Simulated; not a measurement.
# TmGe2Ru2, r2SCAN: a self-consistent calculation at fixed positions

Program: an electronic-structure code (development build), plane waves with its own PAW datasets. The cell is a crystal's, with a point defect. It was generated, and needn't be a real material.

## Input

Lengths are in Å, energies in eV and positions fractional. Keys for the starting density, mixing and convergence are left out.

```yaml
crystal:
  lattice:
    - [-0.069548, 4.256433, -0.001872]
    - [4.351747, -0.069548, 0.030786]
    - [2.105211, 2.095625, -5.023295]
  atoms:
    - { symbol: Tm, position: [0.012197, 0.996556, 0.003855] }
    - { symbol: Ge, position: [0.726825, 0.231324, 0.5158] }
    - { symbol: Ru, position: [0.264148, 0.750926, 0.50443] }
    - { symbol: Ru, position: [0.389119, 0.400373, 0.246519] }
    - { symbol: Ge, position: [0.639425, 0.630924, 0.745595] }
kpoints:
  mp_grid: { grid: [5, 5, 4], shift: [0.5, 0.5, 0.0] }
magnetization:
  spin_polarized: true
scf:
  occupations: { method: fermi_dirac }
hamiltonian:
  pseudopotentials: { kind: paw }
  xc: r2scan
basis:
  ecutwfc: 500
```

## Result

- Free energy: -33310.9099 eV per cell, -6662.1820 eV per atom (its zero depends on the PAW datasets)
- Energy extrapolated to zero smearing: -33310.8187 eV per cell
- Valence electrons: 83
- k-points at the start of the run: 51
- Spin: collinear
- Total spin moment of the cell: about 0.8 μB

Electrons near each atom are the smooth valence density's integral over a sphere (radii in Å: Tm 1.40, Ge 1.40, Ru 1.40). The spheres may overlap, only waves up to 11 Å⁻¹ are summed, and the values aren't ionic charges. The spin moments are the program's own, from other spheres that don't overlap.

| Atom | Electrons | Spin moment, μB |
|---|---|---|
| Tm 1 | 20.70 | 1.57 |
| Ge 2 | 13.22 | -0.01 |
| Ru 3 | 15.32 | -0.39 |
| Ru 4 | 15.32 | -0.27 |
| Ge 5 | 13.41 | 0.01 |

Long-wave Fourier components of the smooth valence density, as its integral over the cell times exp(-iG·r), in electrons:

| h k l | d, Å | Re | Im |
|---|---|---|---|
| 0 0 1 | 5.037 | -5.70 | -0.18 |
| 0 1 0 | 4.014 | 2.09 | 2.46 |
| 0 1 1 | 3.973 | 2.22 | 0.86 |
| 1 0 1 | 3.920 | 3.59 | 0.51 |
| 1 0 0 | 3.919 | -0.99 | -1.31 |
| 1 -1 0 | 3.092 | 15.8 | -0.84 |
| 1 1 1 | 2.994 | 15.4 | -4.78 |
| 0 1 -1 | 2.677 | 24.5 | -0.20 |
| 1 -1 1 | 2.647 | 32.8 | -2.86 |
| 0 1 2 | 2.640 | 27.4 | -1.80 |
| 1 0 2 | 2.637 | 26.0 | -2.11 |
| 1 0 -1 | 2.635 | 29.4 | -2.07 |
| 1 -1 -1 | 2.623 | 30.5 | -0.88 |
| 1 1 0 | 2.584 | 31.9 | -0.03 |

This state isn't known to be the ground state. An open f shell has many self-consistent states, and a run often ends in a higher one.
